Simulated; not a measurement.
# Ge2YbRu2, PBE: a self-consistent calculation at fixed positions

Program: an electronic-structure code (development build), plane waves with its own PAW datasets. The cell is a crystal's, with a point defect. It was generated, and needn't be a real material.

## Input

Lengths are in Å, energies in eV and positions fractional. Keys for the starting density, mixing and convergence are left out.

```yaml
crystal:
  lattice:
    - [-0.002544, 4.212592, 0.000406]
    - [4.224107, -0.002544, 0.004028]
    - [2.106103, 2.104552, -4.885899]
  atoms:
    - { symbol: Ge, position: [0.364404, 0.380007, 0.260186] }
    - { symbol: Ge, position: [0.62221, 0.625337, 0.751598] }
    - { symbol: Yb, position: [0.744377, 0.251431, 0.503844] }
    - { symbol: Ru, position: [0.243755, 0.756424, 0.500069] }
    - { symbol: Ru, position: [0.005142, 0.003828, 0.991828] }
kpoints:
  mp_grid: { grid: [5, 5, 4], shift: [0.0, 0.5, 0.5] }
magnetization:
  spin_polarized: false
scf:
  occupations: { method: fermi_dirac }
  lower_state_search: "off"
hamiltonian:
  pseudopotentials: { kind: paw }
  xc: pbe
basis:
  ecutwfc: 420
```

## Result

- Free energy: -34138.2740 eV per cell, -6827.6548 eV per atom (its zero depends on the PAW datasets)
- Energy extrapolated to zero smearing: -34138.1617 eV per cell
- Valence electrons: 84
- k-points at the start of the run: 50
- Spin: not polarised

Electrons near each atom are the smooth valence density's integral over a sphere (radii in Å: Ge 1.40, Yb 1.40, Ru 1.40). The spheres may overlap, only waves up to 11 Å⁻¹ are summed, and the values aren't ionic charges.

| Atom | Electrons |
|---|---|
| Ge 1 | 13.50 |
| Ge 2 | 13.45 |
| Yb 3 | 22.75 |
| Ru 4 | 15.42 |
| Ru 5 | 14.65 |

Long-wave Fourier components of the smooth valence density, as its integral over the cell times exp(-iG·r), in electrons:

| h k l | d, Å | Re | Im |
|---|---|---|---|
| 0 0 1 | 4.888 | -21.1 | 1.20 |
| 0 1 0 | 3.880 | -3.74 | -7.06 |
| 0 1 1 | 3.875 | -2.99 | 8.15 |
| 1 0 0 | 3.869 | -3.64 | 6.00 |
| 1 0 1 | 3.868 | -4.04 | -6.88 |
| 1 -1 0 | 2.985 | 2.84 | -0.45 |
| 1 1 1 | 2.981 | 2.84 | -0.29 |
| 0 1 -1 | 2.583 | 20.3 | 6.25 |
| 0 1 2 | 2.578 | 21.0 | -7.15 |
| 1 0 -1 | 2.578 | 21.8 | -6.26 |
| 1 0 2 | 2.577 | 21.6 | 6.80 |
| 1 -1 1 | 2.549 | 31.0 | 1.29 |
| 1 1 0 | 2.547 | 30.7 | -0.08 |
| 1 -1 -1 | 2.546 | 29.6 | 1.05 |

This state isn't known to be the ground state.
